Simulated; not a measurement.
# In2Li4Au2, r2SCAN: a self-consistent calculation at fixed positions

Program: an electronic-structure code (development build), plane waves with its own PAW datasets. The cell is strained, with displaced atoms. It was generated, and needn't be a real material.

## Input

Lengths are in Å, energies in eV and positions fractional. Keys for the starting density, mixing and convergence are left out.

```yaml
crystal:
  lattice:
    - [-3.203678, -0.008532, 3.214768]
    - [3.19239, 0.003045, 3.20348]
    - [0.011577, 6.394773, -0.005487]
  atoms:
    - { symbol: In, position: [0.026036, 0.997443, 0.994247] }
    - { symbol: In, position: [0.487292, 0.49252, 0.488296] }
    - { symbol: Li, position: [0.982537, 0.515853, 0.255413] }
    - { symbol: Li, position: [0.50246, 0.99111, 0.746251] }
    - { symbol: Au, position: [0.004021, 0.496146, 0.751458] }
    - { symbol: Au, position: [0.505035, 0.995017, 0.224783] }
    - { symbol: Li, position: [0.989373, 0.982148, 0.476798] }
    - { symbol: Li, position: [0.504148, 0.494147, 0.991803] }
kpoints:
  mp_grid: { grid: [4, 4, 3], shift: [0.0, 0.5, 0.0] }
magnetization:
  spin_polarized: false
scf:
  occupations: { method: fermi_dirac }
  lower_state_search: "off"
hamiltonian:
  pseudopotentials: { kind: paw }
  xc: r2scan
basis:
  ecutwfc: 500
```

## Result

- Free energy: -38375.1426 eV per cell, -4796.8928 eV per atom (its zero depends on the PAW datasets)
- Energy extrapolated to zero smearing: -38375.0884 eV per cell
- Valence electrons: 76
- k-points at the start of the run: 24
- Spin: not polarised

Electrons near each atom are the smooth valence density's integral over a sphere (radii in Å: In 1.40, Li 1.40, Au 1.40). The spheres may overlap, only waves up to 11 Å⁻¹ are summed, and the values aren't ionic charges.

| Atom | Electrons |
|---|---|
| In 1 | 11.65 |
| In 2 | 11.57 |
| Li 3 | 2.77 |
| Li 4 | 2.74 |
| Au 5 | 17.94 |
| Au 6 | 17.98 |
| Li 7 | 2.76 |
| Li 8 | 2.84 |

Long-wave Fourier components of the smooth valence density, as its integral over the cell times exp(-iG·r), in electrons:

| h k l | d, Å | Re | Im |
|---|---|---|---|
| 0 0 1 | 6.395 | 2.75 | -0.45 |
| 1 0 0 | 4.538 | -0.13 | -1.82 |
| 0 1 0 | 4.522 | -0.02 | 0.33 |
| 1 0 -1 | 3.708 | 10.4 | -24.5 |
| 0 1 1 | 3.695 | 16.5 | -22.3 |
| 1 0 1 | 3.695 | 12.3 | 22.9 |
| 0 1 -1 | 3.690 | 14.8 | 22.9 |
| 1 1 0 | 3.209 | -8.95 | 0.12 |
| 1 -1 0 | 3.198 | -8.79 | -0.25 |
| 0 0 2 | 3.197 | -8.31 | -1.08 |
| 1 1 -1 | 2.870 | -1.93 | -1.70 |
| 1 1 1 | 2.866 | -1.54 | -2.86 |
| 1 -1 -1 | 2.864 | -1.55 | -0.81 |
| 1 -1 1 | 2.856 | -2.15 | -2.07 |

This state isn't known to be the ground state.
